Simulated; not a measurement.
# PdF6Ca, LDA with spin-orbit coupling: a self-consistent calculation at fixed positions

Program: an electronic-structure code (development build), plane waves with its own PAW datasets. The cell is a known structure type with other elements put in, then strained and with its atoms displaced. It was generated, and needn't be a real material.

## Input

Lengths are in Å, energies in eV and positions fractional. Keys for the starting density, mixing and convergence are left out.

```yaml
crystal:
  lattice:
    - [5.221143, -0.045804, 0.009995]
    - [-2.650239, 4.752295, -0.059975]
    - [-2.614397, 1.53968, 4.865301]
  atoms:
    - { symbol: Pd, position: [0.015791, 0.990284, 0.011813] }
    - { symbol: F, position: [0.248086, 0.105826, 0.794652] }
    - { symbol: F, position: [0.898915, 0.379414, 0.788209] }
    - { symbol: F, position: [0.625717, 0.752075, 0.777839] }
    - { symbol: F, position: [0.742322, 0.918138, 0.204828] }
    - { symbol: F, position: [0.08393, 0.636029, 0.203995] }
    - { symbol: F, position: [0.351763, 0.251937, 0.209348] }
    - { symbol: Ca, position: [0.518174, 0.496731, 0.496571] }
kpoints:
  mp_grid: { grid: [4, 4, 4], shift: [0.5, 0.5, 0.5] }
magnetization:
  noncollinear: true
  spin_orbit: true
scf:
  occupations: { method: fermi_dirac }
hamiltonian:
  pseudopotentials: { kind: paw_fr }
  xc: lda
basis:
  ecutwfc: 420
```

## Result

- Free energy: -13382.3996 eV per cell, -1672.8000 eV per atom (its zero depends on the PAW datasets)
- Energy extrapolated to zero smearing: -13382.3991 eV per cell
- Valence electrons: 70
- k-points at the start of the run: 32
- Spin: spinor wavefunctions, with every site's spin moment under 0.01 μB

Electrons near each atom are the smooth valence density's integral over a sphere (radii in Å: Pd 1.40, F 0.96, Ca 1.40). The spheres may overlap, only waves up to 11 Å⁻¹ are summed, and the values aren't ionic charges.

| Atom | Electrons |
|---|---|
| Pd 1 | 17.98 |
| F 2 | 6.71 |
| F 3 | 6.62 |
| F 4 | 6.62 |
| F 5 | 6.65 |
| F 6 | 6.67 |
| F 7 | 6.69 |
| Ca 8 | 8.62 |

Long-wave Fourier components of the smooth valence density, as its integral over the cell times exp(-iG·r), in electrons:

| h k l | d, Å | Re | Im |
|---|---|---|---|
| 0 0 1 | 4.888 | 16.8 | -0.98 |
| 0 1 0 | 4.531 | 8.64 | 0.36 |
| 1 -1 -1 | 4.374 | 8.17 | -0.49 |
| 1 0 0 | 4.325 | 8.85 | -0.51 |
| 0 1 1 | 3.931 | 23.7 | -1.11 |
| 1 -1 0 | 3.925 | 23.7 | -2.75 |
| 1 0 -1 | 3.873 | 24.4 | -1.09 |
| 0 1 -1 | 2.931 | 14.3 | 1.92 |
| 1 -1 -2 | 2.847 | 12.2 | -1.54 |
| 1 0 1 | 2.840 | 13.5 | -3.32 |
| 1 -2 -1 | 2.719 | 0.96 | -3.92 |
| 1 1 0 | 2.678 | 0.09 | -1.07 |
| 2 -1 -1 | 2.610 | 0.99 | -5.02 |
| 1 -1 1 | 2.490 | 4.71 | -1.91 |

This state isn't known to be the ground state.
